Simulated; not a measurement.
# Cs2V2O6, r2SCAN +U: a self-consistent calculation at fixed positions

Program: an electronic-structure code (development build), plane waves with its own PAW datasets. The cell is a known structure type with other elements put in, at an estimated volume. It was generated, and needn't be a real material.

## Input

Lengths are in Å, energies in eV and positions fractional. Keys for the starting density, mixing and convergence are left out.

```yaml
crystal:
  lattice:
    - [4.14955048, 4.14955048, 0.0]
    - [0.0, 4.14955048, 4.18339816]
    - [4.14955048, 0.0, 4.18339816]
  atoms:
    - { symbol: Cs, position: [0.0, 0.0, 0.0] }
    - { symbol: Cs, position: [0.5, 0.5, 0.5] }
    - { symbol: V, position: [0.239, 0.261, 0.261], spin: 2.0 }
    - { symbol: V, position: [0.739, 0.761, 0.761], spin: -2.0 }
    - { symbol: O, position: [0.0105, 0.4895, 0.4895] }
    - { symbol: O, position: [0.5105, 0.9895, 0.9895] }
    - { symbol: O, position: [0.006, 0.994, 0.494] }
    - { symbol: O, position: [0.506, 0.494, 0.994] }
    - { symbol: O, position: [0.006, 0.494, 0.994] }
    - { symbol: O, position: [0.506, 0.994, 0.494] }
kpoints:
  mp_grid: { grid: [4, 4, 4], shift: [0.0, 0.5, 0.5] }
magnetization:
  spin_polarized: true
scf:
  occupations: { method: fermi_dirac }
hamiltonian:
  pseudopotentials: { kind: paw }
  xc: r2scan
  hubbard:
    projectors: all-electron-ortho-atomic
    sites: [{ species: V, l: d, u_eff: 4.54 }]
basis:
  ecutwfc: 500
```

## Result

- Free energy: -20611.7950 eV per cell, -2061.1795 eV per atom (its zero depends on the PAW datasets)
- Energy extrapolated to zero smearing: -20611.7101 eV per cell
- Valence electrons: 80
- k-points at the start of the run: 32 (the crystal's symmetry wasn't imposed)
- Spin: collinear
- Total spin moment of the cell: about 0.0 μB

Electrons near each atom are the smooth valence density's integral over a sphere (radii in Å: Cs 1.40, V 1.40, O 0.95). The spheres may overlap, only waves up to 11 Å⁻¹ are summed, and the values aren't ionic charges. The spin moments are the program's own, from other spheres that don't overlap.

| Atom | Electrons | Spin moment, μB |
|---|---|---|
| Cs 1 | 6.77 | 0.07 |
| Cs 2 | 6.77 | 0.07 |
| V 3 | 12.25 | -1.31 |
| V 4 | 12.25 | -1.31 |
| O 5 | 5.58 | 0.49 |
| O 6 | 5.58 | 0.49 |
| O 7 | 5.56 | 0.54 |
| O 8 | 5.56 | 0.54 |
| O 9 | 5.57 | 0.51 |
| O 10 | 5.57 | 0.51 |

Long-wave Fourier components of the smooth valence density, as its integral over the cell times exp(-iG·r), in electrons:

| h k l | d, Å | Re | Im |
|---|---|---|---|
| 0 1 1 | 4.183 | -19.8 | 2.58 |
| 1 0 1 | 4.150 | -20.0 | 0.00 |
| 1 1 0 | 4.150 | -20.0 | 0.00 |
| 1 0 -1 | 2.946 | 12.8 | 3.45 |
| 1 1 2 | 2.946 | 12.9 | -3.45 |
| 1 2 1 | 2.946 | 12.8 | -3.45 |
| 1 -1 0 | 2.946 | 12.9 | 3.45 |
| 0 1 -1 | 2.934 | 12.7 | 0.00 |
| 2 1 1 | 2.934 | 12.7 | 0.00 |
| 0 0 2 | 2.402 | 12.0 | 4.07 |
| 0 2 0 | 2.402 | 12.0 | 4.07 |
| 2 0 0 | 2.402 | 12.0 | -4.07 |
| 2 2 2 | 2.402 | 12.0 | 4.07 |
| 0 2 2 | 2.092 | 31.6 | 0.30 |

This state isn't known to be the ground state.
